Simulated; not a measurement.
# YF, r2SCAN: a self-consistent calculation at fixed positions

Program: an electronic-structure code (development build), plane waves with its own PAW datasets. The cell is a known structure type with other elements put in, then strained and with its atoms displaced. It was generated, and needn't be a real material.

## Input

Lengths are in Å, energies in eV and positions fractional. Keys for the starting density, mixing and convergence are left out.

```yaml
crystal:
  lattice:
    - [4.485681, -0.023257, 0.014338]
    - [-0.036357, 7.190046, -0.048749]
    - [0.013318, -0.028966, 4.228451]
  atoms:
    - { symbol: "Y", position: [0.999635, 0.987228, 0.991978] }
    - { symbol: F, position: [0.496436, 0.010481, 0.972065] }
kpoints:
  mp_grid: { grid: [4, 3, 4], shift: [0.5, 0.5, 0.5] }
magnetization:
  spin_polarized: false
scf:
  occupations: { method: fermi_dirac, width: 0.1472 }
  lower_state_search: "off"
hamiltonian:
  pseudopotentials: { kind: paw }
  xc: r2scan
basis:
  ecutwfc: 500
```

## Result

- Free energy: -4670.1570 eV per cell, -2335.0785 eV per atom (its zero depends on the PAW datasets)
- Energy extrapolated to zero smearing: -4670.0536 eV per cell
- Valence electrons: 18
- k-points at the start of the run: 24
- Spin: not polarised

Electrons near each atom are the smooth valence density's integral over a sphere (radii in Å: Y 1.40, F 0.96). The spheres may overlap, only waves up to 11 Å⁻¹ are summed, and the values aren't ionic charges.

| Atom | Electrons |
|---|---|
| Y 1 | 8.65 |
| F 2 | 6.73 |

Long-wave Fourier components of the smooth valence density, as its integral over the cell times exp(-iG·r), in electrons:

| h k l | d, Å | Re | Im |
|---|---|---|---|
| 0 1 0 | 7.189 | 15.9 | 0.31 |
| 1 0 0 | 4.485 | 0.98 | -0.13 |
| 0 0 1 | 4.228 | 12.8 | 1.43 |
| 1 -1 0 | 3.823 | 0.47 | -1.09 |
| 1 1 0 | 3.788 | 0.42 | 0.83 |
| 0 1 -1 | 3.666 | 12.0 | -1.28 |
| 0 1 1 | 3.623 | 12.0 | 1.43 |
| 0 2 0 | 3.595 | 12.1 | 0.21 |
| 1 0 1 | 3.086 | -0.30 | -0.84 |
| 1 0 -1 | 3.067 | -0.36 | 0.61 |
| 1 -1 1 | 2.854 | -0.35 | -1.54 |
| 1 1 -1 | 2.824 | -0.43 | 1.31 |
| 1 -2 0 | 2.819 | -0.39 | -1.61 |
| 1 1 1 | 2.819 | -0.55 | -0.07 |

This state isn't known to be the ground state.
